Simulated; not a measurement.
# C2H4Cl2F2, r2SCAN: a self-consistent calculation at fixed positions

Program: an electronic-structure code (development build), plane waves with its own PAW datasets. The cell is a slab in vacuum. It was generated, and needn't be a real material.

## Input

Lengths are in Å, energies in eV and positions fractional. Keys for the starting density, mixing and convergence are left out.

```yaml
crystal:
  lattice:
    - [6.803935, 0.0, 0.0]
    - [-0.029948, 4.182568, 0.0]
    - [0.0, 0.0, 16.228563]
  atoms:
    - { symbol: C, position: [0.119061, 0.847005, 0.102991] }
    - { symbol: C, position: [0.666154, 0.345238, 0.184876] }
    - { symbol: H, position: [0.072337, 0.598752, 0.086641] }
    - { symbol: H, position: [0.722289, 0.074506, 0.20903] }
    - { symbol: H, position: [0.151283, 0.87335, 0.155351] }
    - { symbol: H, position: [0.650587, 0.365114, 0.121986] }
    - { symbol: Cl, position: [0.31334, 0.986105, 0.048412] }
    - { symbol: Cl, position: [0.463334, 0.404337, 0.239938] }
    - { symbol: F, position: [0.948071, 0.054506, 0.083429] }
    - { symbol: F, position: [0.826624, 0.521977, 0.21545] }
kpoints:
  mp_grid: { grid: [3, 4, 1], shift: [0.0, 0.5, 0.0] }
magnetization:
  spin_polarized: false
scf:
  occupations: { method: fermi_dirac, width: 0.0124 }
  lower_state_search: "off"
hamiltonian:
  pseudopotentials: { kind: paw }
  xc: r2scan
basis:
  ecutwfc: 500
```

## Result

- Free energy: -4352.3231 eV per cell, -435.2323 eV per atom (its zero depends on the PAW datasets)
- Energy extrapolated to zero smearing: -4352.3231 eV per cell
- Valence electrons: 40
- k-points at the start of the run: 6
- Spin: not polarised

Electrons near each atom are the smooth valence density's integral over a sphere (radii in Å: C 1.06, H 0.66, Cl 1.28, F 0.96). The spheres may overlap, only waves up to 11 Å⁻¹ are summed, and the values aren't ionic charges.

| Atom | Electrons |
|---|---|
| C 1 | 4.73 |
| C 2 | 4.70 |
| H 3 | 0.84 |
| H 4 | 0.72 |
| H 5 | 1.21 |
| H 6 | 0.96 |
| Cl 7 | 6.46 |
| Cl 8 | 6.50 |
| F 9 | 6.75 |
| F 10 | 6.82 |

Long-wave Fourier components of the smooth valence density, as its integral over the cell times exp(-iG·r), in electrons:

| h k l | d, Å | Re | Im |
|---|---|---|---|
| 0 0 1 | 16.229 | 21.4 | -28.0 |
| 0 0 2 | 8.114 | -6.03 | -22.3 |
| 1 0 0 | 6.804 | 2.58 | 2.19 |
| 1 0 1 | 6.275 | 11.1 | -2.83 |
| 1 0 -1 | 6.275 | -0.24 | -3.02 |
| 0 0 3 | 5.410 | -7.87 | -3.24 |
| 1 0 2 | 5.213 | 7.14 | -16.5 |
| 1 0 -2 | 5.213 | 4.83 | -3.92 |
| 1 0 3 | 4.234 | -9.53 | -17.6 |
| 1 0 -3 | 4.234 | 6.59 | 1.97 |
| 0 1 0 | 4.183 | 0.73 | -3.45 |
| 0 0 4 | 4.057 | 3.07 | -1.99 |
| 0 1 1 | 4.050 | 4.67 | 5.29 |
| 0 1 -1 | 4.050 | 11.8 | -5.75 |

This state isn't known to be the ground state.
